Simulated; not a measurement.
# Cd4Sr4O2, r2SCAN: a self-consistent calculation at fixed positions

Program: an electronic-structure code (development build), plane waves with its own PAW datasets. The cell is a known structure type with other elements put in, at an estimated volume. It was generated, and needn't be a real material.

## Input

Lengths are in Å, energies in eV and positions fractional. Keys for the starting density, mixing and convergence are left out.

```yaml
crystal:
  lattice:
    - [0.0, 0.0, 5.869911]
    - [6.719828, 0.0, 0.0]
    - [3.359914, 5.872359, -2.934956]
  atoms:
    - { symbol: Cd, position: [0.84922, 0.29914, 0.69844] }
    - { symbol: Cd, position: [0.15078, 0.70086, 0.30156] }
    - { symbol: Cd, position: [0.65078, 0.99758, 0.30156] }
    - { symbol: Cd, position: [0.34922, 0.00242, 0.69844] }
    - { symbol: Sr, position: [0.59013, 0.58214, 0.18026] }
    - { symbol: Sr, position: [0.40987, 0.41786, 0.81974] }
    - { symbol: Sr, position: [0.90987, 0.7624, 0.81974] }
    - { symbol: Sr, position: [0.09013, 0.2376, 0.18026] }
    - { symbol: O, position: [0.25, 0.5, 0.0] }
    - { symbol: O, position: [0.75, 0.5, 0.0] }
kpoints:
  mp_grid: { grid: [4, 3, 3], shift: [0.5, 0.0, 0.5] }
magnetization:
  spin_polarized: false
scf:
  occupations: { method: fermi_dirac }
  lower_state_search: "off"
hamiltonian:
  pseudopotentials: { kind: paw }
  xc: r2scan
basis:
  ecutwfc: 500
```

## Result

- Free energy: -48433.2334 eV per cell, -4843.3233 eV per atom (its zero depends on the PAW datasets)
- Energy extrapolated to zero smearing: -48433.1517 eV per cell
- Valence electrons: 132
- k-points at the start of the run: 12
- Spin: not polarised

Electrons near each atom are the smooth valence density's integral over a sphere (radii in Å: Cd 1.40, Sr 1.40, O 0.95). The spheres may overlap, only waves up to 11 Å⁻¹ are summed, and the values aren't ionic charges.

| Atom | Electrons |
|---|---|
| Cd 1 | 18.77 |
| Cd 2 | 18.77 |
| Cd 3 | 18.77 |
| Cd 4 | 18.77 |
| Sr 5 | 8.42 |
| Sr 6 | 8.42 |
| Sr 7 | 8.42 |
| Sr 8 | 8.42 |
| O 9 | 5.87 |
| O 10 | 5.87 |

Long-wave Fourier components of the smooth valence density, as its integral over the cell times exp(-iG·r), in electrons:

| h k l | d, Å | Re | Im |
|---|---|---|---|
| 0 0 1 | 5.872 | 2.00 | 0.00 |
| 0 1 0 | 5.833 | 1.05 | 0.00 |
| 0 1 1 | 5.833 | 1.05 | 0.00 |
| 1 1 1 | 3.532 | 27.5 | 0.00 |
| 1 1 -1 | 3.532 | -27.4 | 0.00 |
| 1 -1 -2 | 3.532 | 27.4 | 0.00 |
| 1 -1 0 | 3.532 | -27.5 | 0.00 |
| 0 1 2 | 3.383 | -41.6 | 0.00 |
| 0 1 -1 | 3.383 | -41.6 | 0.00 |
| 0 2 1 | 3.360 | -18.6 | 0.00 |
| 0 0 2 | 2.936 | -44.6 | 0.00 |
| 2 0 -1 | 2.935 | 62.0 | 0.00 |
| 0 2 0 | 2.916 | 9.93 | 0.00 |
| 0 2 2 | 2.916 | 9.93 | 0.00 |

This state isn't known to be the ground state.
